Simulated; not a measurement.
# Se6Lu6, PBE: a self-consistent calculation at fixed positions

Program: an electronic-structure code (development build), plane waves with its own PAW datasets. The cell is a slab in vacuum. It was generated, and needn't be a real material.

## Input

Lengths are in Å, energies in eV and positions fractional. Keys for the starting density, mixing and convergence are left out.

```yaml
crystal:
  lattice:
    - [4.047905, 0.0, 0.0]
    - [-2.495812, 6.255647, 0.0]
    - [0.0, 0.0, 25.87151249]
  atoms:
    - { symbol: Se, position: [0.548532, 0.383742, 0.3285467] }
    - { symbol: Se, position: [0.857647, 0.928308, 0.38103899] }
    - { symbol: Se, position: [0.207783, 0.516148, 0.44124104] }
    - { symbol: Se, position: [0.507078, 0.046296, 0.51321851] }
    - { symbol: Se, position: [0.821194, 0.610649, 0.56973747] }
    - { symbol: Se, position: [0.060769, 0.119924, 0.63424615] }
    - { symbol: Lu, position: [0.215185, 0.635132, 0.35667694] }
    - { symbol: Lu, position: [0.473943, 0.193304, 0.40951042] }
    - { symbol: Lu, position: [0.870292, 0.782043, 0.47266149] }
    - { symbol: Lu, position: [0.156018, 0.308952, 0.53762271] }
    - { symbol: Lu, position: [0.469796, 0.901739, 0.60303168] }
    - { symbol: Lu, position: [0.756032, 0.427623, 0.6714533] }
kpoints:
  mp_grid: { grid: [5, 3, 1], shift: [0.5, 0.5, 0.0] }
magnetization:
  spin_polarized: false
scf:
  occupations: { method: cold, width: 0.0231 }
  lower_state_search: "off"
hamiltonian:
  pseudopotentials: { kind: paw }
  xc: pbe
efield:
  axis: 3
  dipole_correction: true
  amplitude: -0.033
basis:
  ecutwfc: 420
```

## Result

- Free energy: -121222.0039 eV per cell, -10101.8337 eV per atom (its zero depends on the PAW datasets)
- Energy extrapolated to zero smearing: -121222.0033 eV per cell
- Valence electrons: 246
- k-points at the start of the run: 8
- Spin: not polarised

Electrons near each atom are the smooth valence density's integral over a sphere (radii in Å: Se 1.40, Lu 1.40). The spheres may overlap, only waves up to 11 Å⁻¹ are summed, and the values aren't ionic charges.

| Atom | Electrons |
|---|---|
| Se 1 | 15.31 |
| Se 2 | 15.35 |
| Se 3 | 15.46 |
| Se 4 | 15.43 |
| Se 5 | 15.22 |
| Se 6 | 15.31 |
| Lu 7 | 23.20 |
| Lu 8 | 23.12 |
| Lu 9 | 23.11 |
| Lu 10 | 23.00 |
| Lu 11 | 23.16 |
| Lu 12 | 22.66 |

Long-wave Fourier components of the smooth valence density, as its integral over the cell times exp(-iG·r), in electrons:

| h k l | d, Å | Re | Im |
|---|---|---|---|
| 0 0 1 | 25.872 | -191 | -5.03 |
| 0 0 2 | 12.936 | 70.2 | 8.21 |
| 0 0 3 | 8.624 | 29.7 | -6.77 |
| 0 0 4 | 6.468 | -54.2 | -0.35 |
| 0 1 0 | 6.256 | -11.3 | -6.69 |
| 0 1 1 | 6.080 | 10.3 | 9.40 |
| 0 1 -1 | 6.080 | -11.9 | -7.09 |
| 0 1 2 | 5.632 | 8.73 | -4.56 |
| 0 1 -2 | 5.632 | 33.1 | 20.8 |
| 0 0 5 | 5.174 | 19.6 | 9.48 |
| 0 1 3 | 5.064 | -17.9 | 1.44 |
| 0 1 -3 | 5.064 | -23.5 | -18.2 |
| 0 1 4 | 4.497 | 1.01 | -1.67 |
| 0 1 -4 | 4.497 | -11.6 | -2.31 |

This state isn't known to be the ground state.
